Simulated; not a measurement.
# Ni4Si2O8, PBE +U: a self-consistent calculation at fixed positions

Program: an electronic-structure code (development build), plane waves with its own PAW datasets. The cell matches entry 9005831 of the Crystallography Open Database, at 1.006 times its volume per atom.

## Input

Lengths are in Å, energies in eV and positions fractional. Keys for the starting density, mixing and convergence are left out.

```yaml
crystal:
  lattice:
    - [0.0, 4.05093507, 4.05093507]
    - [4.05093507, 0.0, 4.05093507]
    - [4.05093507, 4.05093507, 0.0]
  atoms:
    - { symbol: Ni, position: [0.625, 0.625, 0.625] }
    - { symbol: Ni, position: [0.125, 0.625, 0.625] }
    - { symbol: Ni, position: [0.625, 0.625, 0.125] }
    - { symbol: Ni, position: [0.625, 0.125, 0.625] }
    - { symbol: Si, position: [0.0, 0.0, 0.0] }
    - { symbol: Si, position: [0.25, 0.25, 0.25] }
    - { symbol: O, position: [0.3675, 0.3675, 0.3675] }
    - { symbol: O, position: [0.3525, 0.8825, 0.8825] }
    - { symbol: O, position: [0.3675, 0.3675, 0.8975] }
    - { symbol: O, position: [0.8825, 0.3525, 0.8825] }
    - { symbol: O, position: [0.8975, 0.3675, 0.3675] }
    - { symbol: O, position: [0.8825, 0.8825, 0.8825] }
    - { symbol: O, position: [0.3675, 0.8975, 0.3675] }
    - { symbol: O, position: [0.8825, 0.8825, 0.3525] }
kpoints:
  mp_grid: { grid: [4, 4, 4], shift: [0.0, 0.0, 0.0] }
magnetization:
  spin_polarized: true
scf:
  occupations: { method: fermi_dirac }
hamiltonian:
  pseudopotentials: { kind: paw }
  xc: pbe
  hubbard:
    projectors: all-electron-ortho-atomic
    sites: [{ species: Ni, l: d, u: 5.98, j: 0.57 }]
basis:
  ecutwfc: 420
```

## Result

- Free energy: -29168.4078 eV per cell, -2083.4577 eV per atom (its zero depends on the PAW datasets)
- Energy extrapolated to zero smearing: -29168.4078 eV per cell
- Valence electrons: 128
- k-points at the start of the run: 36 (the crystal's symmetry wasn't imposed)
- Spin: collinear
- Total spin moment of the cell: about 8.0 μB

Electrons near each atom are the smooth valence density's integral over a sphere (radii in Å: Ni 1.38, Si 1.40, O 0.95). The spheres may overlap, only waves up to 11 Å⁻¹ are summed, and the values aren't ionic charges. The spin moments are the program's own, from other spheres that don't overlap.

| Atom | Electrons | Spin moment, μB |
|---|---|---|
| Ni 1 | 17.49 | 1.71 |
| Ni 2 | 17.49 | 1.71 |
| Ni 3 | 17.49 | 1.71 |
| Ni 4 | 17.49 | 1.71 |
| Si 5 | 6.82 | 0.01 |
| Si 6 | 6.82 | 0.01 |
| O 7 | 5.87 | 0.10 |
| O 8 | 5.87 | 0.10 |
| O 9 | 5.87 | 0.10 |
| O 10 | 5.87 | 0.10 |
| O 11 | 5.87 | 0.10 |
| O 12 | 5.87 | 0.10 |
| O 13 | 5.87 | 0.10 |
| O 14 | 5.87 | 0.10 |

Long-wave Fourier components of the smooth valence density, as its integral over the cell times exp(-iG·r), in electrons:

| h k l | d, Å | Re | Im |
|---|---|---|---|
| 0 0 1 | 4.678 | -17.8 | 17.8 |
| 0 1 0 | 4.678 | -17.8 | 17.8 |
| 1 0 0 | 4.678 | -17.8 | 17.8 |
| 1 1 1 | 4.678 | -17.8 | -17.8 |
| 0 1 -1 | 2.864 | 1.80 | 0.00 |
| 1 0 -1 | 2.864 | 1.80 | 0.00 |
| 1 1 2 | 2.864 | 1.80 | 0.00 |
| 1 2 1 | 2.864 | 1.80 | 0.00 |
| 1 -1 0 | 2.864 | 1.80 | 0.00 |
| 2 1 1 | 2.864 | 1.80 | 0.00 |
| 1 1 -1 | 2.443 | 18.0 | -18.0 |
| 1 2 0 | 2.443 | 18.0 | 18.0 |
| 2 1 0 | 2.443 | 18.0 | 18.0 |
| 2 2 1 | 2.443 | 18.0 | -18.0 |

This state isn't known to be the ground state.
